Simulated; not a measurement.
# SrGe2Cd2, PBE: a self-consistent calculation at fixed positions

Program: an electronic-structure code (development build), plane waves with its own PAW datasets. The cell is strained, with displaced atoms. It was generated, and needn't be a real material.

## Input

Lengths are in Å, energies in eV and positions fractional. Keys for the starting density, mixing and convergence are left out.

```yaml
crystal:
  lattice:
    - [0.000233, 4.604874, 0.014071]
    - [4.594932, 0.000233, 0.008972]
    - [2.286141, 2.28461, -5.809665]
  atoms:
    - { symbol: Sr, position: [0.980963, 0.991811, 0.017468] }
    - { symbol: Ge, position: [0.399988, 0.401567, 0.221229] }
    - { symbol: Ge, position: [0.585296, 0.567456, 0.77669] }
    - { symbol: Cd, position: [0.760374, 0.237961, 0.537409] }
    - { symbol: Cd, position: [0.233123, 0.736745, 0.505233] }
kpoints:
  mp_grid: { grid: [4, 4, 3], shift: [0.0, 0.5, 0.5] }
magnetization:
  spin_polarized: false
scf:
  occupations: { method: fermi_dirac }
  lower_state_search: "off"
hamiltonian:
  pseudopotentials: { kind: paw }
  xc: pbe
basis:
  ecutwfc: 420
```

## Result

- Free energy: -28644.4266 eV per cell, -5728.8853 eV per atom (its zero depends on the PAW datasets)
- Energy extrapolated to zero smearing: -28644.3994 eV per cell
- Valence electrons: 78
- k-points at the start of the run: 24
- Spin: not polarised

Electrons near each atom are the smooth valence density's integral over a sphere (radii in Å: Sr 1.40, Ge 1.40, Cd 1.40). The spheres may overlap, only waves up to 11 Å⁻¹ are summed, and the values aren't ionic charges.

| Atom | Electrons |
|---|---|
| Sr 1 | 7.98 |
| Ge 2 | 12.85 |
| Ge 3 | 12.96 |
| Cd 4 | 18.79 |
| Cd 5 | 18.76 |

Long-wave Fourier components of the smooth valence density, as its integral over the cell times exp(-iG·r), in electrons:

| h k l | d, Å | Re | Im |
|---|---|---|---|
| 0 0 1 | 5.821 | -23.0 | 3.87 |
| 1 0 0 | 4.291 | -10.0 | -0.06 |
| 0 1 0 | 4.280 | -13.5 | -1.61 |
| 1 0 1 | 4.273 | -15.3 | -0.07 |
| 0 1 1 | 4.268 | -4.81 | -2.08 |
| 1 1 1 | 3.253 | -3.72 | 4.15 |
| 1 -1 0 | 3.252 | -3.09 | 0.98 |
| 1 0 -1 | 2.977 | 12.5 | 1.41 |
| 0 1 -1 | 2.970 | 8.47 | 0.77 |
| 0 1 2 | 2.959 | 11.5 | 1.63 |
| 1 0 2 | 2.958 | 23.3 | -1.64 |
| 0 0 2 | 2.910 | 11.2 | -8.04 |
| 1 1 0 | 2.848 | 38.3 | 4.50 |
| 1 -1 -1 | 2.841 | 32.1 | 2.56 |

This state isn't known to be the ground state.
